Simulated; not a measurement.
# Hf8B2Nd2, a composed functional: a self-consistent calculation at fixed positions

Program: an electronic-structure code (development build), plane waves with its own PAW datasets. The cell is a known structure type with other elements put in, at an estimated volume. It was generated, and needn't be a real material.

## Input

Lengths are in Å, energies in eV and positions fractional. Keys for the starting density, mixing and convergence are left out.

```yaml
crystal:
  lattice:
    - [5.765402, 0.0, 0.0]
    - [-2.882701, 4.992989, 0.0]
    - [0.0, 0.0, 7.935288]
  atoms:
    - { symbol: Hf, position: [0.3333, 0.6667, 0.0] }
    - { symbol: Hf, position: [0.6666, 0.3333, 0.0] }
    - { symbol: B, position: [0.3333, 0.6667, 0.5] }
    - { symbol: B, position: [0.6666, 0.3333, 0.5] }
    - { symbol: Nd, position: [0.0, 0.0, 0.5] }
    - { symbol: Nd, position: [0.0, 0.0, 0.0] }
    - { symbol: Hf, position: [0.5, 0.0, 0.28] }
    - { symbol: Hf, position: [0.5, 0.5, 0.28] }
    - { symbol: Hf, position: [0.0, 0.5, 0.28] }
    - { symbol: Hf, position: [0.0, 0.5, 0.72] }
    - { symbol: Hf, position: [0.5, 0.5, 0.72] }
    - { symbol: Hf, position: [0.5, 0.0, 0.72] }
kpoints:
  mp_grid: { grid: [4, 4, 3], shift: [0.0, 0.0, 0.0] }
magnetization:
  spin_polarized: false
scf:
  occupations: { method: methfessel_paxton, width: 0.2126 }
hamiltonian:
  pseudopotentials: { kind: paw }
  xc: { exchange: r2scan, correlation: pbe }
basis:
  ecutwfc: 500
```

## Result

- Free energy: -140838.9340 eV per cell, -11736.5778 eV per atom (its zero depends on the PAW datasets)
- Energy extrapolated to zero smearing: -140838.9009 eV per cell
- Valence electrons: 242
- k-points at the start of the run: 26 (the crystal's symmetry wasn't imposed)
- Spin: not polarised

Electrons near each atom are the smooth valence density's integral over a sphere (radii in Å: Hf 1.40, B 1.15, Nd 1.40). The spheres may overlap, only waves up to 11 Å⁻¹ are summed, and the values aren't ionic charges.

| Atom | Electrons |
|---|---|
| Hf 1 | 24.46 |
| Hf 2 | 24.46 |
| B 3 | 2.98 |
| B 4 | 2.98 |
| Nd 5 | 11.56 |
| Nd 6 | 11.51 |
| Hf 7 | 24.35 |
| Hf 8 | 24.36 |
| Hf 9 | 24.36 |
| Hf 10 | 24.36 |
| Hf 11 | 24.36 |
| Hf 12 | 24.35 |

Long-wave Fourier components of the smooth valence density, as its integral over the cell times exp(-iG·r), in electrons:

| h k l | d, Å | Re | Im |
|---|---|---|---|
| 0 0 1 | 7.935 | 16.0 | 0.00 |
| 0 1 0 | 4.993 | -48.2 | 0.00 |
| 1 0 0 | 4.993 | -48.2 | -0.01 |
| 1 -1 0 | 4.993 | -48.2 | -0.01 |
| 0 1 1 | 4.226 | -10.8 | 0.00 |
| 0 1 -1 | 4.226 | -10.8 | 0.00 |
| 1 0 1 | 4.226 | -10.9 | -0.01 |
| 1 0 -1 | 4.226 | -10.9 | -0.01 |
| 1 -1 1 | 4.226 | -10.9 | -0.01 |
| 1 -1 -1 | 4.226 | -10.9 | -0.01 |
| 0 0 2 | 3.968 | -51.3 | 0.00 |
| 0 1 2 | 3.106 | 27.3 | 0.00 |
| 0 1 -2 | 3.106 | 27.3 | 0.00 |
| 1 0 2 | 3.106 | 27.3 | -0.01 |

This state isn't known to be the ground state.
